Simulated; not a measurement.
# Mg6Se6, r2SCAN: a self-consistent calculation at fixed positions

Program: an electronic-structure code (development build), plane waves with its own PAW datasets. The cell is a slab in vacuum. It was generated, and needn't be a real material.

## Input

Lengths are in Å, energies in eV and positions fractional. Keys for the starting density, mixing and convergence are left out.

```yaml
crystal:
  lattice:
    - [3.856154, 0.0, 0.0]
    - [1.954081, -3.327724, 0.0]
    - [0.0, 0.0, 27.974186]
  atoms:
    - { symbol: Mg, position: [0.099029, 0.113473, 0.037608] }
    - { symbol: Mg, position: [0.335863, 0.456261, 0.145113] }
    - { symbol: Mg, position: [0.725041, 0.711225, 0.26281] }
    - { symbol: Mg, position: [0.088816, 0.995962, 0.37413] }
    - { symbol: Mg, position: [0.446435, 0.347026, 0.484347] }
    - { symbol: Mg, position: [0.72959, 0.671597, 0.584593] }
    - { symbol: Se, position: [0.711346, 0.713616, 0.083656] }
    - { symbol: Se, position: [0.073282, 0.998904, 0.194319] }
    - { symbol: Se, position: [0.731895, 0.258785, 0.314873] }
    - { symbol: Se, position: [0.723404, 0.750228, 0.425063] }
    - { symbol: Se, position: [0.11879, 0.052269, 0.532921] }
    - { symbol: Se, position: [0.416301, 0.46656, 0.6483] }
kpoints:
  mp_grid: { grid: [5, 5, 1], shift: [0.0, 0.0, 0.0] }
magnetization:
  spin_polarized: false
scf:
  occupations: { method: fermi_dirac }
  lower_state_search: "off"
hamiltonian:
  pseudopotentials: { kind: paw }
  xc: r2scan
basis:
  ecutwfc: 500
```

## Result

- Free energy: -44437.7017 eV per cell, -3703.1418 eV per atom (its zero depends on the PAW datasets)
- Energy extrapolated to zero smearing: -44437.6518 eV per cell
- Valence electrons: 156
- k-points at the start of the run: 13
- Spin: not polarised

Electrons near each atom are the smooth valence density's integral over a sphere (radii in Å: Mg 1.40, Se 1.40). The spheres may overlap, only waves up to 11 Å⁻¹ are summed, and the values aren't ionic charges.

| Atom | Electrons |
|---|---|
| Mg 1 | 8.95 |
| Mg 2 | 9.05 |
| Mg 3 | 9.02 |
| Mg 4 | 9.45 |
| Mg 5 | 9.00 |
| Mg 6 | 9.01 |
| Se 7 | 15.31 |
| Se 8 | 15.26 |
| Se 9 | 15.49 |
| Se 10 | 15.31 |
| Se 11 | 15.36 |
| Se 12 | 14.81 |

Long-wave Fourier components of the smooth valence density, as its integral over the cell times exp(-iG·r), in electrons:

| h k l | d, Å | Re | Im |
|---|---|---|---|
| 0 0 1 | 27.974 | -36.9 | -51.7 |
| 0 0 2 | 13.987 | 14.8 | -30.1 |
| 0 0 3 | 9.325 | -0.71 | -4.10 |
| 0 0 4 | 6.994 | -12.3 | -11.7 |
| 0 0 5 | 5.595 | -3.00 | -11.2 |
| 0 0 6 | 4.662 | 4.08 | -4.38 |
| 0 0 7 | 3.996 | -10.7 | -4.06 |
| 0 0 8 | 3.497 | -18.2 | -19.5 |
| 1 1 0 | 3.348 | 13.8 | -18.2 |
| 0 1 0 | 3.328 | 4.53 | 6.26 |
| 1 0 0 | 3.325 | 2.34 | 13.3 |
| 1 1 1 | 3.324 | -18.8 | -7.64 |
| 1 1 -1 | 3.324 | 2.33 | 2.59 |
| 0 1 1 | 3.304 | 4.79 | -13.3 |

This state isn't known to be the ground state.
